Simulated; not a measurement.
# Ru2Ga2Gd2, r2SCAN: a self-consistent calculation at fixed positions

Program: an electronic-structure code (development build), plane waves with its own PAW datasets. The cell is a known structure type with other elements put in, at an estimated volume. It was generated, and needn't be a real material.

## Input

Lengths are in Å, energies in eV and positions fractional. Keys for the starting density, mixing and convergence are left out.

```yaml
crystal:
  lattice:
    - [4.231213, 0.0, 0.0]
    - [0.0, 4.231213, 0.0]
    - [0.0, 0.0, 6.677874]
  atoms:
    - { symbol: Ru, position: [0.75, 0.25, 0.0] }
    - { symbol: Ru, position: [0.25, 0.75, 0.0] }
    - { symbol: Ga, position: [0.25, 0.25, 0.175] }
    - { symbol: Ga, position: [0.75, 0.75, 0.825] }
    - { symbol: Gd, position: [0.25, 0.25, 0.679] }
    - { symbol: Gd, position: [0.75, 0.75, 0.321] }
kpoints:
  mp_grid: { grid: [4, 4, 3], shift: [0.0, 0.0, 0.5] }
magnetization:
  spin_polarized: false
scf:
  occupations: { method: methfessel_paxton, width: 0.014 }
hamiltonian:
  pseudopotentials: { kind: paw }
  xc: r2scan
basis:
  ecutwfc: 500
```

## Result

- Free energy: -38041.1433 eV per cell, -6340.1906 eV per atom (its zero depends on the PAW datasets)
- Energy extrapolated to zero smearing: -38041.1434 eV per cell
- Valence electrons: 94
- k-points at the start of the run: 26 (the crystal's symmetry wasn't imposed)
- Spin: not polarised

Electrons near each atom are the smooth valence density's integral over a sphere (radii in Å: Ru 1.40, Ga 1.40, Gd 1.40). The spheres may overlap, only waves up to 11 Å⁻¹ are summed, and the values aren't ionic charges.

| Atom | Electrons |
|---|---|
| Ru 1 | 15.48 |
| Ru 2 | 15.48 |
| Ga 3 | 12.71 |
| Ga 4 | 12.71 |
| Gd 5 | 15.92 |
| Gd 6 | 15.92 |

Long-wave Fourier components of the smooth valence density, as its integral over the cell times exp(-iG·r), in electrons:

| h k l | d, Å | Re | Im |
|---|---|---|---|
| 0 0 1 | 6.678 | 26.2 | 0.00 |
| 0 1 1 | 3.574 | 3.93 | 0.00 |
| 0 1 -1 | 3.574 | -3.93 | 0.00 |
| 1 0 1 | 3.574 | 3.93 | 0.00 |
| 1 0 -1 | 3.574 | -3.93 | 0.00 |
| 0 0 2 | 3.339 | -4.71 | 0.00 |
| 1 1 0 | 2.992 | -20.0 | 0.00 |
| 1 -1 0 | 2.992 | 19.9 | 0.00 |
| 1 1 1 | 2.730 | 18.2 | 0.00 |
| 1 1 -1 | 2.730 | 18.2 | 0.00 |
| 1 -1 1 | 2.730 | -18.2 | 0.00 |
| 1 -1 -1 | 2.730 | -18.2 | 0.00 |
| 0 1 2 | 2.621 | -28.0 | 0.00 |
| 0 1 -2 | 2.621 | 28.0 | 0.00 |

This state isn't known to be the ground state.
